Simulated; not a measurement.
# Ca4Bi2, a composed functional: a self-consistent calculation at fixed positions

Program: an electronic-structure code (development build), plane waves with its own PAW datasets. The cell is strained, with displaced atoms. It was generated, and needn't be a real material.

## Input

Lengths are in Å, energies in eV and positions fractional. Keys for the starting density, mixing and convergence are left out.

```yaml
crystal:
  lattice:
    - [0.006538, 4.708895, 0.018714]
    - [4.83044, 0.006538, 0.019226]
    - [2.384802, 2.324927, -8.301758]
  atoms:
    - { symbol: Ca, position: [0.487099, 0.981996, 0.003272] }
    - { symbol: Ca, position: [0.988829, 0.511258, 0.009532] }
    - { symbol: Ca, position: [0.354547, 0.323613, 0.312992] }
    - { symbol: Ca, position: [0.684829, 0.645138, 0.68132] }
    - { symbol: Bi, position: [0.088878, 0.106268, 0.734103] }
    - { symbol: Bi, position: [0.834186, 0.823614, 0.280123] }
kpoints:
  mp_grid: { grid: [3, 3, 1], shift: [0, 0, 0] }
magnetization:
  spin_polarized: false
scf:
  occupations: { method: fermi_dirac }
hamiltonian:
  pseudopotentials: { kind: paw }
  xc:
    exchange: pbe
    correlation: pbe
    exx: { coeff: 0.282, omega: 0.297 }
basis:
  ecutwfc: 420
```

## Result

The hybrid ran on the mesh above. Its free energy and density were then corrected to a 4×4×2 mesh, by adding the change that a PBE run showed between the two meshes.

- Free energy: -32077.0687 eV per cell, -5346.1781 eV per atom (its zero depends on the PAW datasets)
- Valence electrons: 70
- k-points at the start of the run: 5
- Spin: not polarised

Electrons near each atom are the smooth valence density's integral over a sphere (radii in Å: Ca 1.40, Bi 1.40). The spheres may overlap, only waves up to 11 Å⁻¹ are summed, and the values aren't ionic charges.

| Atom | Electrons |
|---|---|
| Ca 1 | 8.48 |
| Ca 2 | 8.48 |
| Ca 3 | 8.36 |
| Ca 4 | 8.35 |
| Bi 5 | 13.05 |
| Bi 6 | 13.05 |

Long-wave Fourier components of the smooth valence density, as its integral over the cell times exp(-iG·r), in electrons:

| h k l | d, Å | Re | Im |
|---|---|---|---|
| 0 0 1 | 8.320 | 6.91 | -0.67 |
| 0 1 0 | 4.649 | 6.01 | 3.73 |
| 0 1 1 | 4.629 | 6.78 | 3.39 |
| 1 0 0 | 4.540 | 7.66 | 4.60 |
| 1 0 1 | 4.521 | 4.75 | 3.23 |
| 0 0 2 | 4.160 | -15.6 | 0.34 |
| 0 1 -1 | 3.657 | -3.54 | -2.42 |
| 0 1 2 | 3.628 | -3.28 | 1.29 |
| 1 0 -1 | 3.604 | -2.46 | -6.00 |
| 1 0 2 | 3.576 | -4.14 | -4.16 |
| 1 1 1 | 3.376 | 16.5 | 6.51 |
| 1 -1 0 | 3.367 | 17.7 | -2.96 |
| 1 1 0 | 3.141 | -18.3 | -1.80 |
| 1 -1 -1 | 3.121 | -16.9 | 0.01 |

This state isn't known to be the ground state.
